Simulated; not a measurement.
# Sn4Ca8, r2SCAN: a self-consistent calculation at fixed positions

Program: an electronic-structure code (development build), plane waves with its own PAW datasets. The cell is a known structure type with other elements put in, then strained and with its atoms displaced. It was generated, and needn't be a real material.

## Input

Lengths are in Å, energies in eV and positions fractional. Keys for the starting density, mixing and convergence are left out.

```yaml
crystal:
  lattice:
    - [8.275544, -0.068242, -0.008678]
    - [-0.041881, 5.00221, -0.022649]
    - [-0.00998, -0.042444, 9.338362]
  atoms:
    - { symbol: Sn, position: [0.258688, 0.269168, 0.390505] }
    - { symbol: Sn, position: [0.233343, 0.753528, 0.888044] }
    - { symbol: Sn, position: [0.763657, 0.235005, 0.118414] }
    - { symbol: Sn, position: [0.734453, 0.746401, 0.615674] }
    - { symbol: Ca, position: [0.154112, 0.231955, 0.068273] }
    - { symbol: Ca, position: [0.350452, 0.757028, 0.572793] }
    - { symbol: Ca, position: [0.648638, 0.247139, 0.427256] }
    - { symbol: Ca, position: [0.853292, 0.728018, 0.923987] }
    - { symbol: Ca, position: [0.009217, 0.269674, 0.681544] }
    - { symbol: Ca, position: [0.485368, 0.761639, 0.184153] }
    - { symbol: Ca, position: [0.51966, 0.250508, 0.819541] }
    - { symbol: Ca, position: [0.980742, 0.759318, 0.318508] }
kpoints:
  mp_grid: { grid: [2, 4, 2], shift: [0.5, 0.5, 0.5] }
magnetization:
  spin_polarized: false
scf:
  occupations: { method: fermi_dirac }
  lower_state_search: "off"
hamiltonian:
  pseudopotentials: { kind: paw }
  xc: r2scan
basis:
  ecutwfc: 500
```

## Result

- Free energy: -38736.8980 eV per cell, -3228.0748 eV per atom (its zero depends on the PAW datasets)
- Energy extrapolated to zero smearing: -38736.8955 eV per cell
- Valence electrons: 136
- k-points at the start of the run: 8
- Spin: not polarised

Electrons near each atom are the smooth valence density's integral over a sphere (radii in Å: Sn 1.40, Ca 1.40). The spheres may overlap, only waves up to 11 Å⁻¹ are summed, and the values aren't ionic charges.

| Atom | Electrons |
|---|---|
| Sn 1 | 12.37 |
| Sn 2 | 12.38 |
| Sn 3 | 12.37 |
| Sn 4 | 12.38 |
| Ca 5 | 8.44 |
| Ca 6 | 8.44 |
| Ca 7 | 8.45 |
| Ca 8 | 8.45 |
| Ca 9 | 8.32 |
| Ca 10 | 8.31 |
| Ca 11 | 8.31 |
| Ca 12 | 8.31 |

Long-wave Fourier components of the smooth valence density, as the integral over the cell of the density times exp(-iG·r), in electrons:

| h k l | d, Å | Re | Im |
|---|---|---|---|
| 0 0 1 | 9.338 | -0.34 | 0.30 |
| 1 0 0 | 8.275 | 0.40 | 0.54 |
| 1 0 -1 | 6.200 | 7.10 | -0.65 |
| 1 0 1 | 6.186 | 7.14 | -0.12 |
| 0 1 0 | 5.002 | 0.02 | 0.13 |
| 0 0 2 | 4.669 | 5.01 | 0.43 |
| 0 1 -1 | 4.426 | 16.8 | 2.47 |
| 0 1 1 | 4.392 | -12.8 | -2.07 |
| 1 -1 0 | 4.312 | -1.43 | 0.22 |
| 1 1 0 | 4.249 | -0.86 | 0.30 |
| 2 0 0 | 4.137 | -22.5 | -0.67 |
| 1 0 -2 | 4.070 | -21.1 | -3.42 |
| 1 0 2 | 4.062 | 21.2 | -1.74 |
| 1 -1 1 | 3.925 | -9.68 | -3.12 |

This state isn't known to be the ground state.
